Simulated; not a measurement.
# Cs4Cl5Ti, r2SCAN: a self-consistent calculation at fixed positions

Program: an electronic-structure code (development build), plane waves with its own PAW datasets. The system is an isolated atom, molecule or cluster in a periodic box.

## Input

Lengths are in Å, energies in eV and positions fractional. Keys for the starting density, mixing and convergence are left out.

```yaml
crystal:
  lattice:
    - [14.885557, 0.0, 0.0]
    - [0.0, 14.885557, 0.0]
    - [0.0, 0.0, 14.885557]
  atoms:
    - { symbol: Cs, position: [0.337818009, 0.337818009, 0.487025441] }
    - { symbol: Cs, position: [0.662181991, 0.662181991, 0.487025441] }
    - { symbol: Cl, position: [0.5, 0.5, 0.5] }
    - { symbol: Cl, position: [0.5, 0.350792569, 0.649207431] }
    - { symbol: Cs, position: [0.662181991, 0.337818009, 0.487025441] }
    - { symbol: Cl, position: [0.649207431, 0.5, 0.649207431] }
    - { symbol: Cl, position: [0.350792569, 0.5, 0.649207431] }
    - { symbol: Cs, position: [0.337818009, 0.662181991, 0.487025441] }
    - { symbol: Cl, position: [0.5, 0.649207431, 0.649207431] }
    - { symbol: Ti, position: [0.5, 0.5, 0.649207431] }
kpoints:
  mp_grid: { grid: [1, 1, 1], shift: [0.0, 0.0, 0.0] }
magnetization:
  spin_polarized: false
scf:
  occupations: { method: fermi_dirac }
  lower_state_search: "off"
hamiltonian:
  pseudopotentials: { kind: paw }
  xc: r2scan
basis:
  ecutwfc: 500
```

## Result

- Free energy: -30679.0078 eV per cell, -3067.9008 eV per atom (its zero depends on the PAW datasets)
- Energy extrapolated to zero smearing: -30678.8074 eV per cell
- Valence electrons: 83
- k-points at the start of the run: 1
- Spin: not polarised

Electrons near each atom are the smooth valence density's integral over a sphere (radii in Å: Cs 1.40, Cl 1.28, Ti 1.40). The spheres may overlap, only waves up to 11 Å⁻¹ are summed, and the values aren't ionic charges.

| Atom | Electrons |
|---|---|
| Cs 1 | 6.67 |
| Cs 2 | 6.67 |
| Cl 3 | 6.35 |
| Cl 4 | 6.33 |
| Cs 5 | 6.67 |
| Cl 6 | 6.33 |
| Cl 7 | 6.33 |
| Cs 8 | 6.67 |
| Cl 9 | 6.33 |
| Ti 10 | 11.59 |

Long-wave Fourier components of the smooth valence density, as its integral over the cell times exp(-iG·r), in electrons:

| h k l | d, Å | Re | Im |
|---|---|---|---|
| 0 0 1 | 14.886 | -63.4 | 28.9 |
| 0 1 0 | 14.886 | -58.3 | 0.00 |
| 1 0 0 | 14.886 | -58.3 | 0.00 |
| 0 1 1 | 10.526 | 42.7 | -25.1 |
| 0 1 -1 | 10.526 | 42.7 | 25.1 |
| 1 0 1 | 10.526 | 42.7 | -25.1 |
| 1 0 -1 | 10.526 | 42.7 | 25.1 |
| 1 1 0 | 10.526 | 42.7 | 0.00 |
| 1 -1 0 | 10.526 | 42.7 | 0.00 |
| 1 1 1 | 8.594 | -30.5 | 20.7 |
| 1 1 -1 | 8.594 | -30.5 | -20.7 |
| 1 -1 1 | 8.594 | -30.5 | 20.7 |
| 1 -1 -1 | 8.594 | -30.5 | -20.7 |
| 0 0 2 | 7.443 | 23.6 | -30.0 |

This state isn't known to be the ground state.
